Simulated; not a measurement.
# Ge5I6Se2, PBE: a self-consistent calculation at fixed positions

Program: an electronic-structure code (development build), plane waves with its own PAW datasets. The cell is a known structure type with other elements put in, then strained and with its atoms displaced. It was generated, and needn't be a real material.

## Input

Lengths are in Å, energies in eV and positions fractional. Keys for the starting density, mixing and convergence are left out.

```yaml
crystal:
  lattice:
    - [-0.219523, 4.197022, 7.7e-05]
    - [6.986862, -2.453201, 0.061777]
    - [1.828197, -0.100947, -14.457381]
  atoms:
    - { symbol: Ge, position: [0.999081, 0.98765, 0.996446] }
    - { symbol: I, position: [0.300134, 0.713334, 0.927133] }
    - { symbol: I, position: [0.654471, 0.300452, 0.067925] }
    - { symbol: I, position: [0.153198, 0.245152, 0.79766] }
    - { symbol: I, position: [0.865492, 0.75742, 0.203441] }
    - { symbol: Ge, position: [0.122725, 0.255349, 0.552769] }
    - { symbol: Ge, position: [0.923922, 0.76747, 0.460036] }
    - { symbol: Ge, position: [0.231138, 0.431657, 0.233671] }
    - { symbol: Ge, position: [0.79026, 0.557335, 0.760497] }
    - { symbol: Se, position: [0.297776, 0.548582, 0.415398] }
    - { symbol: Se, position: [0.759227, 0.474825, 0.596901] }
    - { symbol: I, position: [0.475787, 0.878691, 0.643778] }
    - { symbol: I, position: [0.569844, 0.105805, 0.34611] }
kpoints:
  mp_grid: { grid: [5, 3, 2], shift: [0.0, 0.0, 0.5] }
magnetization:
  spin_polarized: false
scf:
  occupations: { method: fermi_dirac }
  lower_state_search: "off"
hamiltonian:
  pseudopotentials: { kind: paw }
  xc: pbe
basis:
  ecutwfc: 420
```

## Result

- Free energy: -77492.4145 eV per cell, -5960.9550 eV per atom (its zero depends on the PAW datasets)
- Energy extrapolated to zero smearing: -77492.4124 eV per cell
- Valence electrons: 204
- k-points at the start of the run: 15
- Spin: not polarised

Electrons near each atom are the smooth valence density's integral over a sphere (radii in Å: Ge 1.40, I 1.40, Se 1.40). The spheres may overlap, only waves up to 11 Å⁻¹ are summed, and the values aren't ionic charges.

| Atom | Electrons |
|---|---|
| Ge 1 | 12.30 |
| I 2 | 15.07 |
| I 3 | 15.03 |
| I 4 | 15.06 |
| I 5 | 15.04 |
| Ge 6 | 12.49 |
| Ge 7 | 12.49 |
| Ge 8 | 12.32 |
| Ge 9 | 12.49 |
| Se 10 | 14.95 |
| Se 11 | 15.06 |
| I 12 | 15.04 |
| I 13 | 15.05 |

Long-wave Fourier components of the smooth valence density, as its integral over the cell times exp(-iG·r), in electrons:

| h k l | d, Å | Re | Im |
|---|---|---|---|
| 0 0 1 | 14.473 | -16.7 | 2.21 |
| 0 0 2 | 7.237 | 6.20 | -2.83 |
| 0 1 0 | 6.803 | -22.3 | 3.65 |
| 0 1 1 | 6.452 | 14.4 | -5.29 |
| 0 1 -1 | 5.899 | 11.3 | 0.23 |
| 0 1 2 | 5.271 | 3.04 | 8.66 |
| 0 0 3 | 4.824 | 5.78 | 4.73 |
| 0 1 -2 | 4.693 | 18.9 | -0.38 |
| 0 1 3 | 4.170 | 13.2 | 1.21 |
| 1 -1 0 | 4.116 | 5.51 | -2.10 |
| 1 -1 -1 | 3.998 | 2.23 | -4.89 |
| 1 -1 1 | 3.922 | 4.48 | -7.69 |
| 1 0 0 | 3.885 | 10.3 | -1.27 |
| 1 0 1 | 3.783 | 7.86 | 2.51 |

This state isn't known to be the ground state.
